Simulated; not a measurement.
# PSc, PBE: a self-consistent calculation at fixed positions

Program: an electronic-structure code (development build), plane waves with its own PAW datasets. The cell is strained, with displaced atoms. It was generated, and needn't be a real material.

## Input

Lengths are in Å, energies in eV and positions fractional. Keys for the starting density, mixing and convergence are left out.

```yaml
crystal:
  lattice:
    - [0.077211, 2.6697, 2.623252]
    - [2.646591, -0.010908, 2.711371]
    - [2.626974, 2.738202, 0.00871]
  atoms:
    - { symbol: P, position: [0.528234, 0.455481, 0.537466] }
    - { symbol: Sc, position: [0.955255, 0.062458, 0.035377] }
kpoints:
  mp_grid: { grid: [6, 6, 6], shift: [0.0, 0.5, 0.0] }
magnetization:
  spin_polarized: false
scf:
  occupations: { method: fermi_dirac }
  lower_state_search: "off"
hamiltonian:
  pseudopotentials: { kind: paw }
  xc: pbe
basis:
  ecutwfc: 420
```

## Result

- Free energy: -2894.0870 eV per cell, -1447.0435 eV per atom (its zero depends on the PAW datasets)
- Energy extrapolated to zero smearing: -2894.0856 eV per cell
- Valence electrons: 16
- k-points at the start of the run: 108
- Spin: not polarised

Electrons near each atom are the smooth valence density's integral over a sphere (radii in Å: P 1.39, Sc 1.40). The spheres may overlap, only waves up to 11 Å⁻¹ are summed, and the values aren't ionic charges.

| Atom | Electrons |
|---|---|
| P 1 | 4.75 |
| Sc 2 | 9.71 |

Long-wave Fourier components of the smooth valence density, as the integral over the cell of the density times exp(-iG·r), in electrons:

| h k l | d, Å | Re | Im |
|---|---|---|---|
| 0 1 0 | 3.111 | 4.08 | -3.11 |
| 1 1 1 | 3.097 | 4.14 | -1.88 |
| 0 0 1 | 3.079 | 4.38 | -0.96 |
| 1 0 0 | 2.976 | 4.24 | 2.10 |
| 1 0 1 | 2.708 | 7.07 | -0.25 |
| 1 1 0 | 2.661 | 6.99 | -0.48 |
| 0 1 1 | 2.596 | 5.71 | -3.06 |
| 0 1 -1 | 1.927 | 4.00 | -0.54 |
| 1 1 2 | 1.896 | 3.32 | -2.00 |
| 1 2 1 | 1.894 | 2.96 | -2.44 |
| 2 1 1 | 1.870 | 3.83 | -0.24 |
| 1 -1 0 | 1.853 | 2.95 | 2.20 |
| 1 0 -1 | 1.825 | 3.16 | 1.69 |
| 1 0 2 | 1.642 | 3.02 | -0.58 |

This state isn't known to be the ground state.
